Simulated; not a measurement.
# Rb4Na2, PBE: a self-consistent calculation at fixed positions

Program: an electronic-structure code (development build), plane waves with its own PAW datasets. The cell is a known structure type with other elements put in, then strained and with its atoms displaced. It was generated, and needn't be a real material.

## Input

Lengths are in Å, energies in eV and positions fractional. Keys for the starting density, mixing and convergence are left out.

```yaml
crystal:
  lattice:
    - [5.139217, -0.078425, 0.022278]
    - [-0.078425, 5.116893, -0.011907]
    - [0.03586, -0.019166, 8.330716]
  atoms:
    - { symbol: Rb, position: [0.003608, 0.514918, 0.644892] }
    - { symbol: Rb, position: [0.504426, 0.995704, 0.348487] }
    - { symbol: Na, position: [0.995327, 0.999554, 0.998317] }
    - { symbol: Na, position: [0.489509, 0.490275, 0.000802] }
    - { symbol: Rb, position: [0.999786, 0.503175, 0.200959] }
    - { symbol: Rb, position: [0.512586, 0.001927, 0.788575] }
kpoints:
  mp_grid: { grid: [4, 4, 2], shift: [0.0, 0.5, 0.0] }
magnetization:
  spin_polarized: false
scf:
  occupations: { method: fermi_dirac }
  lower_state_search: "off"
hamiltonian:
  pseudopotentials: { kind: paw }
  xc: pbe
basis:
  ecutwfc: 420
```

## Result

- Free energy: -16038.1584 eV per cell, -2673.0264 eV per atom (its zero depends on the PAW datasets)
- Energy extrapolated to zero smearing: -16038.0773 eV per cell
- Valence electrons: 54
- k-points at the start of the run: 16
- Spin: not polarised

Electrons near each atom are the smooth valence density's integral over a sphere (radii in Å: Rb 1.40, Na 1.40). The spheres may overlap, only waves up to 11 Å⁻¹ are summed, and the values aren't ionic charges.

| Atom | Electrons |
|---|---|
| Rb 1 | 7.48 |
| Rb 2 | 7.49 |
| Na 3 | 8.41 |
| Na 4 | 8.41 |
| Rb 5 | 7.52 |
| Rb 6 | 7.52 |

Long-wave Fourier components of the smooth valence density, as its integral over the cell times exp(-iG·r), in electrons:

| h k l | d, Å | Re | Im |
|---|---|---|---|
| 0 0 1 | 8.330 | 11.9 | -0.01 |
| 1 0 0 | 5.137 | 0.03 | 0.26 |
| 0 1 0 | 5.115 | 0.05 | 0.37 |
| 1 0 1 | 4.389 | -0.02 | -1.82 |
| 0 1 -1 | 4.368 | -0.04 | -2.76 |
| 1 0 -1 | 4.356 | 0.39 | 1.47 |
| 0 1 1 | 4.350 | -0.30 | 1.08 |
| 0 0 2 | 4.165 | 2.04 | -0.68 |
| 1 -1 0 | 3.681 | -6.15 | 0.37 |
| 1 1 0 | 3.571 | -5.83 | 2.23 |
| 1 -1 1 | 3.379 | 16.9 | 0.39 |
| 1 -1 -1 | 3.356 | 16.7 | 0.23 |
| 1 1 1 | 3.285 | 15.8 | 0.98 |
| 1 1 -1 | 3.279 | 17.3 | 0.76 |

This state isn't known to be the ground state.
